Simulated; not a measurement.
# PbO8Cu6, PBE +U: a self-consistent calculation at fixed positions

Program: an electronic-structure code (development build), plane waves with its own PAW datasets. The cell matches entry 2102005 of the Crystallography Open Database, at 1.035 times its volume per atom.

## Input

Lengths are in Å, energies in eV and positions fractional. Keys for the starting density, mixing and convergence are left out.

```yaml
crystal:
  lattice:
    - [0.0, 4.36170291, 4.36170291]
    - [4.36170291, 0.0, 4.36170291]
    - [4.36170291, 4.36170291, 0.0]
  atoms:
    - { symbol: Pb, position: [0.0, 0.0, 0.0], spin: 0.0 }
    - { symbol: O, position: [0.748, 0.252, 0.252], spin: 0.0 }
    - { symbol: O, position: [0.252, 0.748, 0.252], spin: 0.0 }
    - { symbol: O, position: [0.252, 0.748, 0.748], spin: 0.0 }
    - { symbol: O, position: [0.748, 0.252, 0.748], spin: 0.0 }
    - { symbol: O, position: [0.252, 0.252, 0.748], spin: 0.0 }
    - { symbol: O, position: [0.748, 0.748, 0.252], spin: 0.0 }
    - { symbol: O, position: [0.25, 0.25, 0.25], spin: 0.0 }
    - { symbol: O, position: [0.75, 0.75, 0.75], spin: 0.0 }
    - { symbol: Cu, position: [0.5, 0.0, 0.0], spin: 1.0 }
    - { symbol: Cu, position: [0.5, 0.0, 0.5], spin: 1.0 }
    - { symbol: Cu, position: [0.0, 0.5, 0.5], spin: 1.0 }
    - { symbol: Cu, position: [0.0, 0.5, 0.0], spin: 1.0 }
    - { symbol: Cu, position: [0.5, 0.5, 0.0], spin: 1.0 }
    - { symbol: Cu, position: [0.0, 0.0, 0.5], spin: 1.0 }
kpoints:
  mp_grid: { grid: [4, 4, 4], shift: [0.0, 0.0, 0.0] }
magnetization:
  spin_polarized: true
scf:
  occupations: { method: fermi_dirac }
hamiltonian:
  pseudopotentials: { kind: paw }
  xc: pbe
  hubbard: { projectors: atomic, sites: [{ species: Cu, l: d, u_eff: 1.5 }] }
basis:
  ecutwfc: 420
```

## Result

- Free energy: -56181.1764 eV per cell, -3745.4118 eV per atom (its zero depends on the PAW datasets)
- Energy extrapolated to zero smearing: -56181.0294 eV per cell
- Valence electrons: 176
- k-points at the start of the run: 8
- Spin: collinear, with every site's spin moment under 0.01 μB

Electrons near each atom are the smooth valence density's integral over a sphere (radii in Å: Pb 1.40, O 0.95, Cu 1.40). The spheres may overlap, only waves up to 11 Å⁻¹ are summed, and the values aren't ionic charges.

| Atom | Electrons |
|---|---|
| Pb 1 | 12.27 |
| O 2 | 5.61 |
| O 3 | 5.61 |
| O 4 | 5.61 |
| O 5 | 5.61 |
| O 6 | 5.61 |
| O 7 | 5.61 |
| O 8 | 5.60 |
| O 9 | 5.60 |
| Cu 10 | 18.43 |
| Cu 11 | 18.43 |
| Cu 12 | 18.43 |
| Cu 13 | 18.43 |
| Cu 14 | 18.43 |
| Cu 15 | 18.43 |

Long-wave Fourier components of the smooth valence density, as its integral over the cell times exp(-iG·r), in electrons:

| h k l | d, Å | Re | Im |
|---|---|---|---|
| 0 0 1 | 5.037 | 10.2 | 0.00 |
| 0 1 0 | 5.037 | 10.2 | 0.00 |
| 1 0 0 | 5.037 | 10.2 | 0.00 |
| 1 1 1 | 5.037 | 10.2 | 0.00 |
| 0 1 1 | 4.362 | -22.8 | 0.00 |
| 1 0 1 | 4.362 | -22.8 | 0.00 |
| 1 1 0 | 4.362 | -22.8 | 0.00 |
| 0 1 -1 | 3.084 | -21.6 | 0.00 |
| 1 0 -1 | 3.084 | -21.6 | 0.00 |
| 1 1 2 | 3.084 | -21.6 | 0.00 |
| 1 2 1 | 3.084 | -21.6 | 0.00 |
| 1 -1 0 | 3.084 | -21.6 | 0.00 |
| 2 1 1 | 3.084 | -21.6 | 0.00 |
| 0 1 2 | 2.630 | 6.52 | 0.00 |

This state isn't known to be the ground state.
